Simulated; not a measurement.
# O8B4NiH, PBE: a self-consistent calculation at fixed positions

Program: an electronic-structure code (development build), plane waves with its own PAW datasets. The cell is a crystal's, with a point defect. It was generated, and needn't be a real material.

## Input

Lengths are in Å, energies in eV and positions fractional. Keys for the starting density, mixing and convergence are left out.

```yaml
crystal:
  lattice:
    - [4.556699, 2.726038, 0.004509]
    - [4.54654, -2.709031, 0.000147]
    - [1.366947, -0.000763, -4.133175]
  atoms:
    - { symbol: O, position: [0.444563, 0.817635, 0.042951] }
    - { symbol: O, position: [0.229335, 0.534294, 0.485192] }
    - { symbol: O, position: [0.473806, 0.218249, 0.975111] }
    - { symbol: O, position: [0.793257, 0.487833, 0.535777] }
    - { symbol: B, position: [0.930704, 0.725396, 0.352764] }
    - { symbol: B, position: [0.291132, 0.060634, 0.115594] }
    - { symbol: B, position: [0.068178, 0.282609, 0.678533] }
    - { symbol: B, position: [0.697566, 0.908216, 0.892216] }
    - { symbol: Ni, position: [0.296375, 0.685677, 0.778757] }
    - { symbol: H, position: [0.622308, 0.365167, 0.225058] }
    - { symbol: O, position: [0.972145, 0.77345, 0.006049] }
    - { symbol: O, position: [0.274151, 0.027632, 0.45403] }
    - { symbol: O, position: [0.053197, 0.240104, 0.974676] }
    - { symbol: O, position: [0.771072, 0.95661, 0.564858] }
kpoints:
  mp_grid: { grid: [4, 4, 4], shift: [0.0, 0.0, 0.0] }
magnetization:
  spin_polarized: true
scf:
  occupations: { method: fermi_dirac }
hamiltonian:
  pseudopotentials: { kind: paw }
  xc: pbe
total_charge: 2
basis:
  ecutwfc: 420
```

## Result

- Free energy: -11030.5184 eV per cell, -787.8942 eV per atom (its zero depends on the PAW datasets)
- Energy extrapolated to zero smearing: -11030.4323 eV per cell
- Valence electrons: 77
- k-points at the start of the run: 36
- Spin: collinear
- Total spin moment of the cell: about 0.8 μB

Electrons near each atom are the smooth valence density's integral over a sphere (radii in Å: O 0.95, B 1.15, Ni 1.38, H 0.66). The spheres may overlap, only waves up to 11 Å⁻¹ are summed, and the values aren't ionic charges. The spin moments are the program's own, from other spheres that don't overlap.

| Atom | Electrons | Spin moment, μB |
|---|---|---|
| O 1 | 6.05 | 0.02 |
| O 2 | 5.61 | 0.11 |
| O 3 | 5.72 | 0.12 |
| O 4 | 5.61 | 0.21 |
| B 5 | 4.21 | -0.01 |
| B 6 | 6.76 | 0.00 |
| B 7 | 4.83 | 0.00 |
| B 8 | 4.97 | 0.00 |
| Ni 9 | 18.49 | -0.27 |
| H 10 | 0.24 | -0.02 |
| O 11 | 6.06 | 0.00 |
| O 12 | 5.75 | 0.10 |
| O 13 | 6.15 | 0.03 |
| O 14 | 5.85 | 0.20 |

Long-wave Fourier components of the smooth valence density, as its integral over the cell times exp(-iG·r), in electrons:

| h k l | d, Å | Re | Im |
|---|---|---|---|
| 1 0 0 | 4.610 | -0.55 | -18.0 |
| 0 1 0 | 4.593 | 0.42 | 14.8 |
| 1 1 0 | 4.322 | 4.43 | 1.51 |
| 0 0 1 | 4.134 | 4.19 | 15.6 |
| 1 1 1 | 3.605 | -2.67 | 12.4 |
| 1 0 1 | 3.368 | 4.02 | -7.00 |
| 0 1 1 | 3.366 | -3.97 | -5.07 |
| 1 0 -1 | 2.852 | -11.2 | -3.04 |
| 0 1 -1 | 2.844 | 13.4 | 6.06 |
| 1 -1 0 | 2.717 | -10.2 | 6.20 |
| 1 1 -1 | 2.607 | 4.33 | -11.6 |
| 2 1 0 | 2.550 | -6.94 | -10.7 |
| 1 2 0 | 2.542 | -14.1 | 11.9 |
| 2 1 1 | 2.502 | 13.9 | -3.13 |

This state isn't known to be the ground state.
